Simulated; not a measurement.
# Ho4Zn12, a composed functional: a self-consistent calculation at fixed positions

Program: an electronic-structure code (development build), plane waves with its own PAW datasets. The cell matches entry 2107171 of the Crystallography Open Database, at 0.990 times its volume per atom.

## Input

Lengths are in Å, energies in eV and positions fractional. Keys for the starting density, mixing and convergence are left out.

```yaml
crystal:
  lattice:
    - [6.673943, 0.0, 0.0]
    - [0.0, 4.35047, 0.0]
    - [0.0, 0.0, 10.06423]
  atoms:
    - { symbol: Ho, position: [0.2796, 0.25, 0.337] }
    - { symbol: Ho, position: [0.2204, 0.75, 0.837] }
    - { symbol: Ho, position: [0.7796, 0.25, 0.163] }
    - { symbol: Ho, position: [0.7204, 0.75, 0.663] }
    - { symbol: Zn, position: [0.9177, 0.25, 0.8524] }
    - { symbol: Zn, position: [0.5823, 0.75, 0.3524] }
    - { symbol: Zn, position: [0.4177, 0.25, 0.6476] }
    - { symbol: Zn, position: [0.0823, 0.75, 0.1476] }
    - { symbol: Zn, position: [0.2169, 0.25, 0.0432] }
    - { symbol: Zn, position: [0.2831, 0.75, 0.5432] }
    - { symbol: Zn, position: [0.7169, 0.25, 0.4568] }
    - { symbol: Zn, position: [0.7831, 0.75, 0.9568] }
    - { symbol: Zn, position: [0.537, 0.25, 0.8966] }
    - { symbol: Zn, position: [0.963, 0.75, 0.3966] }
    - { symbol: Zn, position: [0.037, 0.25, 0.6034] }
    - { symbol: Zn, position: [0.463, 0.75, 0.1034] }
kpoints:
  mp_grid: { grid: [3, 4, 2], shift: [0.0, 0.0, 0.5] }
magnetization:
  spin_polarized: false
scf:
  occupations: { method: methfessel_paxton, width: 0.2251 }
hamiltonian:
  pseudopotentials: { kind: paw }
  xc: { exchange: r2scan, correlation: pbe }
basis:
  ecutwfc: 500
```

## Result

- Free energy: -85209.2785 eV per cell, -5325.5799 eV per atom (its zero depends on the PAW datasets)
- Energy extrapolated to zero smearing: -85209.1552 eV per cell
- Valence electrons: 228
- k-points at the start of the run: 12 (the crystal's symmetry wasn't imposed)
- Spin: not polarised

Electrons near each atom are the smooth valence density's integral over a sphere (radii in Å: Ho 1.40, Zn 1.40). The spheres may overlap, only waves up to 11 Å⁻¹ are summed, and the values aren't ionic charges.

| Atom | Electrons |
|---|---|
| Ho 1 | 18.89 |
| Ho 2 | 18.89 |
| Ho 3 | 18.89 |
| Ho 4 | 18.89 |
| Zn 5 | 11.41 |
| Zn 6 | 11.41 |
| Zn 7 | 11.41 |
| Zn 8 | 11.41 |
| Zn 9 | 11.42 |
| Zn 10 | 11.42 |
| Zn 11 | 11.42 |
| Zn 12 | 11.42 |
| Zn 13 | 11.31 |
| Zn 14 | 11.31 |
| Zn 15 | 11.31 |
| Zn 16 | 11.31 |

Long-wave Fourier components of the smooth valence density, as its integral over the cell times exp(-iG·r), in electrons:

| h k l | d, Å | Re | Im |
|---|---|---|---|
| 1 0 1 | 5.562 | 4.69 | 0.00 |
| 1 0 -1 | 5.562 | 4.69 | 0.00 |
| 0 0 2 | 5.032 | 3.07 | 0.00 |
| 1 0 2 | 4.018 | 9.12 | 0.00 |
| 1 0 -2 | 4.018 | -9.12 | 0.00 |
| 0 1 1 | 3.993 | -10.2 | 0.00 |
| 0 1 -1 | 3.993 | 10.2 | 0.00 |
| 1 1 1 | 3.427 | 13.1 | 0.00 |
| 1 1 -1 | 3.427 | 13.1 | 0.00 |
| 1 -1 1 | 3.427 | -13.1 | 0.00 |
| 1 -1 -1 | 3.427 | -13.1 | 0.00 |
| 2 0 0 | 3.337 | -36.4 | 0.00 |
| 2 0 1 | 3.167 | -1.09 | 0.00 |
| 2 0 -1 | 3.167 | 1.09 | 0.00 |

This state isn't known to be the ground state.
